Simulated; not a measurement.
# RuNa2O4, HSE06: a self-consistent calculation at fixed positions

Program: an electronic-structure code (development build), plane waves with its own PAW datasets. The cell is a crystal's, with a point defect. It was generated, and needn't be a real material.

## Input

Lengths are in Å, energies in eV and positions fractional. Keys for the starting density, mixing and convergence are left out.

```yaml
crystal:
  lattice:
    - [4.399966, 2.398974, -0.030169]
    - [-1.547773, 2.539474, -0.053825]
    - [1.488198, 0.698898, 5.270252]
  atoms:
    - { symbol: Ru, position: [0.482946, 0.987216, 0.460818] }
    - { symbol: Na, position: [0.061483, 0.021631, 0.964534] }
    - { symbol: Na, position: [0.479085, 0.607213, 0.047732] }
    - { symbol: O, position: [0.279936, 0.462576, 0.697125] }
    - { symbol: O, position: [0.781454, 0.014605, 0.73147] }
    - { symbol: O, position: [0.28636, 0.136917, 0.27107] }
    - { symbol: O, position: [0.736876, 0.508358, 0.314614] }
kpoints:
  mp_grid: { grid: [3, 4, 2], shift: [0, 0, 0] }
magnetization:
  spin_polarized: false
scf:
  occupations: { method: fermi_dirac }
hamiltonian:
  pseudopotentials: { kind: paw }
  xc: hse06
basis:
  ecutwfc: 420
```

## Result

The hybrid ran on the mesh above. Its free energy and density were then corrected to a 4×6×4 mesh, by adding the change that a PBE run showed between the two meshes.

- Free energy: -11115.1623 eV per cell, -1587.8803 eV per atom (its zero depends on the PAW datasets)
- Valence electrons: 58
- k-points at the start of the run: 14
- Spin: not polarised

Electrons near each atom are the smooth valence density's integral over a sphere (radii in Å: Ru 1.40, Na 1.40, O 0.95). The spheres may overlap, only waves up to 11 Å⁻¹ are summed, and the values aren't ionic charges.

| Atom | Electrons |
|---|---|
| Ru 1 | 15.95 |
| Na 2 | 8.69 |
| Na 3 | 9.09 |
| O 4 | 5.67 |
| O 5 | 5.41 |
| O 6 | 5.80 |
| O 7 | 5.67 |

Long-wave Fourier components of the smooth valence density, as the integral over the cell of the density times exp(-iG·r), in electrons:

| h k l | d, Å | Re | Im |
|---|---|---|---|
| 0 0 1 | 5.277 | -2.82 | -3.45 |
| 1 0 0 | 4.791 | -14.6 | -5.04 |
| 1 0 1 | 4.205 | 11.0 | 5.55 |
| 1 0 -1 | 3.125 | 9.77 | -9.80 |
| 0 1 0 | 2.969 | 9.12 | -0.58 |
| 1 0 2 | 2.660 | -8.72 | -1.38 |
| 0 0 2 | 2.639 | 4.22 | 3.72 |
| 0 1 -1 | 2.630 | -4.42 | 0.77 |
| 1 -1 0 | 2.564 | 7.23 | 3.13 |
| 0 1 1 | 2.547 | -4.28 | 5.03 |
| 1 -1 1 | 2.498 | 4.17 | 4.48 |
| 1 1 0 | 2.485 | 0.58 | -5.76 |
| 2 0 1 | 2.467 | 6.15 | -7.50 |
| 2 0 0 | 2.396 | 3.61 | 2.81 |

This state isn't known to be the ground state.
